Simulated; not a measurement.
# AuEu2O6, r2SCAN: a self-consistent calculation at fixed positions

Program: an electronic-structure code (development build), plane waves with its own PAW datasets. The cell is a crystal's, with a point defect. It was generated, and needn't be a real material.

## Input

Lengths are in Å, energies in eV and positions fractional. Keys for the starting density, mixing and convergence are left out.

```yaml
crystal:
  lattice:
    - [3.690429, 0.015265, 0.04726]
    - [-0.065642, 5.500115, 0.059016]
    - [-1.492058, -0.058665, 6.931403]
  atoms:
    - { symbol: Au, position: [0.955372, 0.012471, 0.998785] }
    - { symbol: Eu, position: [0.425858, 0.472038, 0.247537] }
    - { symbol: Eu, position: [0.649716, 0.500041, 0.755678] }
    - { symbol: O, position: [0.195414, 0.27551, 0.902231] }
    - { symbol: O, position: [0.83487, 0.672862, 0.136725] }
    - { symbol: O, position: [0.446379, 0.749682, 0.470125] }
    - { symbol: O, position: [0.513852, 0.240837, 0.534041] }
    - { symbol: O, position: [0.177983, 0.800986, 0.781565] }
    - { symbol: O, position: [0.853065, 0.225719, 0.213158] }
kpoints:
  mp_grid: { grid: [5, 3, 3], shift: [0.0, 0.5, 0.0] }
magnetization:
  spin_polarized: false
scf:
  occupations: { method: gaussian, width: 0.2034 }
  lower_state_search: standard
hamiltonian:
  pseudopotentials: { kind: paw }
  xc: r2scan
basis:
  ecutwfc: 500
```

## Result

- Free energy: -34117.6914 eV per cell, -3790.8546 eV per atom (its zero depends on the PAW datasets)
- Energy extrapolated to zero smearing: -34117.5813 eV per cell
- Valence electrons: 89
- k-points at the start of the run: 23
- Spin: not polarised

Electrons near each atom are the smooth valence density's integral over a sphere (radii in Å: Au 1.40, Eu 1.40, O 0.95). The spheres may overlap, only waves up to 11 Å⁻¹ are summed, and the values aren't ionic charges.

| Atom | Electrons |
|---|---|
| Au 1 | 18.00 |
| Eu 2 | 14.86 |
| Eu 3 | 14.68 |
| O 4 | 5.69 |
| O 5 | 5.62 |
| O 6 | 5.40 |
| O 7 | 5.47 |
| O 8 | 5.45 |
| O 9 | 5.61 |

Long-wave Fourier components of the smooth valence density, as its integral over the cell times exp(-iG·r), in electrons:

| h k l | d, Å | Re | Im |
|---|---|---|---|
| 0 0 1 | 6.950 | 17.3 | -0.74 |
| 0 1 0 | 5.501 | -11.6 | -4.40 |
| 0 1 1 | 4.320 | 8.31 | -0.34 |
| 0 1 -1 | 4.306 | 15.1 | -4.87 |
| 1 0 0 | 3.618 | -3.85 | 5.53 |
| 1 0 -1 | 3.506 | 25.4 | 2.52 |
| 0 0 2 | 3.475 | -7.43 | -0.11 |
| 1 -1 0 | 3.032 | 23.7 | -2.76 |
| 1 1 0 | 3.013 | 25.7 | -1.52 |
| 1 0 1 | 2.977 | 23.1 | 4.75 |
| 1 -1 -1 | 2.967 | 2.25 | 6.29 |
| 1 1 -1 | 2.945 | -4.41 | 1.79 |
| 0 1 2 | 2.942 | 29.1 | 0.14 |
| 0 1 -2 | 2.933 | 27.3 | -2.49 |

This state isn't known to be the ground state.
